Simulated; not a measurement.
# Cs2Cl6Re, r2SCAN: a self-consistent calculation at fixed positions

Program: an electronic-structure code (development build), plane waves with its own PAW datasets. The cell is disordered. It was generated, and needn't be a real material.

## Input

Lengths are in Å, energies in eV and positions fractional. Keys for the starting density, mixing and convergence are left out.

```yaml
crystal:
  lattice:
    - [7.140178, -0.744327, -0.297383]
    - [1.172529, 5.152125, 0.437121]
    - [1.728913, -0.447469, 7.188485]
  atoms:
    - { symbol: Cs, position: [0.83637, 0.408252, 0.070026] }
    - { symbol: Cs, position: [0.252403, 0.873266, 0.752571] }
    - { symbol: Cl, position: [0.397299, 0.383168, 0.472306] }
    - { symbol: Cl, position: [0.999697, 0.242254, 0.469544] }
    - { symbol: Cl, position: [0.612066, 0.989869, 0.389714] }
    - { symbol: Cl, position: [0.96235, 0.858511, 0.312148] }
    - { symbol: Cl, position: [0.874734, 0.644909, 0.625297] }
    - { symbol: Cl, position: [0.406134, 0.753908, 0.241882] }
    - { symbol: Re, position: [0.344011, 0.317784, 0.077872] }
kpoints:
  mp_grid: { grid: [3, 4, 3], shift: [0.5, 0.0, 0.5] }
magnetization:
  spin_polarized: false
scf:
  occupations: { method: fermi_dirac }
  lower_state_search: "off"
hamiltonian:
  pseudopotentials: { kind: paw }
  xc: r2scan
basis:
  ecutwfc: 500
```

## Result

- Free energy: -28749.2099 eV per cell, -3194.3567 eV per atom (its zero depends on the PAW datasets)
- Energy extrapolated to zero smearing: -28749.0192 eV per cell
- Valence electrons: 75
- k-points at the start of the run: 19
- Spin: not polarised

Electrons near each atom are the smooth valence density's integral over a sphere (radii in Å: Cs 1.40, Cl 1.28, Re 1.40). The spheres may overlap, only waves up to 11 Å⁻¹ are summed, and the values aren't ionic charges.

| Atom | Electrons |
|---|---|
| Cs 1 | 6.70 |
| Cs 2 | 6.69 |
| Cl 3 | 6.15 |
| Cl 4 | 6.06 |
| Cl 5 | 6.14 |
| Cl 6 | 6.14 |
| Cl 7 | 6.16 |
| Cl 8 | 6.13 |
| Re 9 | 12.98 |

Long-wave Fourier components of the smooth valence density, as the integral over the cell of the density times exp(-iG·r), in electrons:

| h k l | d, Å | Re | Im |
|---|---|---|---|
| 0 0 1 | 7.251 | -5.26 | -15.9 |
| 1 0 0 | 7.005 | -2.01 | -9.19 |
| 1 0 1 | 5.602 | -5.45 | -0.62 |
| 0 1 0 | 5.259 | -4.06 | -4.57 |
| 1 0 -1 | 4.616 | -5.83 | -13.1 |
| 1 1 0 | 4.432 | -4.96 | 4.47 |
| 0 1 1 | 4.365 | -12.4 | -7.68 |
| 0 1 -1 | 4.157 | -2.12 | -6.52 |
| 1 1 1 | 4.093 | 6.70 | -0.69 |
| 1 -1 0 | 4.011 | 5.77 | -3.09 |
| 0 0 2 | 3.625 | 5.37 | -5.75 |
| 1 -1 1 | 3.619 | 9.29 | -9.83 |
| 1 1 -1 | 3.532 | -6.33 | -0.44 |
| 1 0 2 | 3.505 | -4.55 | 1.59 |

This state isn't known to be the ground state.
